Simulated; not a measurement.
# SeRh2Ge2, PBE: a self-consistent calculation at fixed positions

Program: an electronic-structure code (development build), plane waves with its own PAW datasets. The cell is a known structure type with other elements put in, at an estimated volume. It was generated, and needn't be a real material.

## Input

Lengths are in Å, energies in eV and positions fractional. Keys for the starting density, mixing and convergence are left out.

```yaml
crystal:
  lattice:
    - [0.0, 4.03947145, 0.0]
    - [4.03947145, 0.0, 0.0]
    - [2.01973573, 2.01973573, -5.03985646]
  atoms:
    - { symbol: Se, position: [0.0, 0.0, 0.0] }
    - { symbol: Rh, position: [0.75, 0.25, 0.5], spin: 1, spin_axis: [0.39998, 0.63749, 0.6585] }
    - { symbol: Rh, position: [0.25, 0.75, 0.5], spin: 1, spin_axis: [0.66587, 0.64802, -0.36971] }
    - { symbol: Ge, position: [0.3755, 0.3755, 0.249] }
    - { symbol: Ge, position: [0.6245, 0.6245, 0.751] }
kpoints:
  mp_grid: { grid: [5, 5, 4], shift: [0.5, 0.5, 0.5] }
magnetization:
  noncollinear: true
  spin_orbit: false
scf:
  occupations: { method: fermi_dirac }
hamiltonian:
  pseudopotentials: { kind: paw }
  xc: pbe
basis:
  ecutwfc: 420
```

## Result

- Free energy: -26865.1508 eV per cell, -5373.0302 eV per atom (its zero depends on the PAW datasets)
- Energy extrapolated to zero smearing: -26865.1094 eV per cell
- Valence electrons: 78
- k-points at the start of the run: 30
- Spin: spinor wavefunctions, with every site's spin moment under 0.01 μB

Electrons near each atom are the smooth valence density's integral over a sphere (radii in Å: Se 1.40, Rh 1.40, Ge 1.40). The spheres may overlap, only waves up to 11 Å⁻¹ are summed, and the values aren't ionic charges.

| Atom | Electrons |
|---|---|
| Se 1 | 14.75 |
| Rh 2 | 16.54 |
| Rh 3 | 16.54 |
| Ge 4 | 13.45 |
| Ge 5 | 13.45 |

Long-wave Fourier components of the smooth valence density, as its integral over the cell times exp(-iG·r), in electrons:

| h k l | d, Å | Re | Im |
|---|---|---|---|
| 0 0 1 | 5.040 | -14.7 | 0.00 |
| 0 1 1 | 3.750 | -3.06 | 0.00 |
| 1 0 1 | 3.750 | -3.06 | 0.00 |
| 0 1 0 | 3.750 | -3.05 | 0.00 |
| 1 0 0 | 3.750 | -3.05 | 0.00 |
| 1 1 1 | 2.856 | 8.63 | 0.00 |
| 1 -1 0 | 2.856 | 8.63 | 0.00 |
| 0 1 2 | 2.583 | 22.1 | 0.00 |
| 0 1 -1 | 2.583 | 22.1 | 0.00 |
| 1 0 2 | 2.583 | 22.1 | 0.00 |
| 1 0 -1 | 2.583 | 22.1 | 0.00 |
| 0 0 2 | 2.520 | 10.5 | 0.00 |
| 1 1 0 | 2.485 | 27.4 | 0.00 |
| 1 1 2 | 2.485 | 27.4 | 0.00 |

This state isn't known to be the ground state.
